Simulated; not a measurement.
# Mg4Pt2Si2, PBE: a self-consistent calculation at fixed positions

Program: an electronic-structure code (development build), plane waves with its own PAW datasets. The cell is strained, with displaced atoms. It was generated, and needn't be a real material.

## Input

Lengths are in Å, energies in eV and positions fractional. Keys for the starting density, mixing and convergence are left out.

```yaml
crystal:
  lattice:
    - [1.978671, 3.65472, -0.003666]
    - [-2.04925, 3.695468, -0.029408]
    - [0.051689, -0.038343, 8.253505]
  atoms:
    - { symbol: Mg, position: [0.387962, 0.326162, 0.586619] }
    - { symbol: Mg, position: [0.630525, 0.683508, 0.083614] }
    - { symbol: Mg, position: [0.300866, 0.365611, 0.921448] }
    - { symbol: Mg, position: [0.648582, 0.703994, 0.412993] }
    - { symbol: Pt, position: [0.272169, 0.372956, 0.230112] }
    - { symbol: Pt, position: [0.712733, 0.638327, 0.743267] }
    - { symbol: Si, position: [0.959582, 0.041618, 0.243691] }
    - { symbol: Si, position: [0.015211, 0.963475, 0.745879] }
kpoints:
  mp_grid: { grid: [5, 5, 2], shift: [0.5, 0.0, 0.5] }
magnetization:
  spin_polarized: false
scf:
  occupations: { method: methfessel_paxton, width: 0.0397 }
  lower_state_search: "off"
hamiltonian:
  pseudopotentials: { kind: paw }
  xc: pbe
basis:
  ecutwfc: 420
```

## Result

- Free energy: -34016.3856 eV per cell, -4252.0482 eV per atom (its zero depends on the PAW datasets)
- Energy extrapolated to zero smearing: -34016.3858 eV per cell
- Valence electrons: 84
- k-points at the start of the run: 25
- Spin: not polarised

Electrons near each atom are the smooth valence density's integral over a sphere (radii in Å: Mg 1.40, Pt 1.40, Si 1.40). The spheres may overlap, only waves up to 11 Å⁻¹ are summed, and the values aren't ionic charges.

| Atom | Electrons |
|---|---|
| Mg 1 | 9.34 |
| Mg 2 | 9.42 |
| Mg 3 | 9.40 |
| Mg 4 | 9.28 |
| Pt 5 | 17.47 |
| Pt 6 | 17.43 |
| Si 7 | 3.81 |
| Si 8 | 3.85 |

Long-wave Fourier components of the smooth valence density, as the integral over the cell of the density times exp(-iG·r), in electrons:

| h k l | d, Å | Re | Im |
|---|---|---|---|
| 0 0 1 | 8.253 | 1.78 | -0.17 |
| 0 0 2 | 4.126 | -15.1 | -5.12 |
| 1 1 0 | 3.674 | -25.3 | 0.97 |
| 0 1 0 | 3.561 | -27.6 | 2.36 |
| 1 0 0 | 3.503 | -19.3 | -0.43 |
| 1 1 -1 | 3.368 | -6.61 | -1.12 |
| 1 1 1 | 3.346 | 4.17 | 1.55 |
| 0 1 -1 | 3.288 | 1.99 | 0.01 |
| 0 1 1 | 3.252 | -7.71 | -1.83 |
| 1 0 1 | 3.232 | -8.59 | -4.65 |
| 1 0 -1 | 3.217 | 12.7 | -4.12 |
| 1 1 -2 | 2.756 | 2.76 | 1.88 |
| 0 0 3 | 2.751 | -0.94 | -0.65 |
| 1 1 2 | 2.732 | 5.98 | 0.02 |

This state isn't known to be the ground state.
